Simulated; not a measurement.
# PO2Dy2, r2SCAN: a self-consistent calculation at fixed positions

Program: an electronic-structure code (development build), plane waves with its own PAW datasets. The cell is a known structure type with other elements put in, then strained and with its atoms displaced. It was generated, and needn't be a real material.

## Input

Lengths are in Å, energies in eV and positions fractional. Keys for the starting density, mixing and convergence are left out.

```yaml
crystal:
  lattice:
    - [-0.032282, 3.608658, -0.072493]
    - [3.737802, -0.032282, -0.00533]
    - [1.861185, 1.902774, -6.109593]
  atoms:
    - { symbol: P, position: [8.0e-06, 0.000903, 0.993324] }
    - { symbol: O, position: [0.266351, 0.769683, 0.498607] }
    - { symbol: O, position: [0.742821, 0.243835, 0.494648] }
    - { symbol: Dy, position: [0.33886, 0.337702, 0.322249] }
    - { symbol: Dy, position: [0.657291, 0.678303, 0.669922] }
kpoints:
  mp_grid: { grid: [5, 5, 3], shift: [0.0, 0.0, 0.0] }
magnetization:
  spin_polarized: false
scf:
  occupations: { method: fermi_dirac }
  lower_state_search: standard
hamiltonian:
  pseudopotentials: { kind: paw }
  xc: r2scan
basis:
  ecutwfc: 500
```

## Result

- Free energy: -23130.7072 eV per cell, -4626.1414 eV per atom (its zero depends on the PAW datasets)
- Energy extrapolated to zero smearing: -23130.4903 eV per cell
- Valence electrons: 57
- k-points at the start of the run: 38
- Spin: not polarised

Electrons near each atom are the smooth valence density's integral over a sphere (radii in Å: P 1.39, O 0.95, Dy 1.40). The spheres may overlap, only waves up to 11 Å⁻¹ are summed, and the values aren't ionic charges.

| Atom | Electrons |
|---|---|
| P 1 | 4.22 |
| O 2 | 5.92 |
| O 3 | 5.92 |
| Dy 4 | 18.23 |
| Dy 5 | 18.25 |

Long-wave Fourier components of the smooth valence density, as its integral over the cell times exp(-iG·r), in electrons:

| h k l | d, Å | Re | Im |
|---|---|---|---|
| 0 0 1 | 6.067 | -23.3 | -0.46 |
| 0 1 1 | 3.575 | -14.1 | 0.53 |
| 0 1 0 | 3.568 | -10.1 | 0.64 |
| 1 0 1 | 3.494 | -10.5 | -0.40 |
| 1 0 0 | 3.421 | -13.2 | -0.14 |
| 0 0 2 | 3.034 | -3.67 | -0.18 |
| 0 1 2 | 2.749 | 25.8 | 0.07 |
| 1 0 2 | 2.745 | 24.1 | 1.53 |
| 0 1 -1 | 2.740 | 24.3 | -1.80 |
| 1 0 -1 | 2.641 | 24.5 | -0.38 |
| 1 -1 0 | 2.618 | 15.4 | 1.29 |
| 1 1 1 | 2.572 | 15.4 | 0.11 |
| 1 -1 1 | 2.427 | -2.37 | -0.65 |
| 1 1 2 | 2.394 | -0.89 | -0.25 |

This state isn't known to be the ground state.
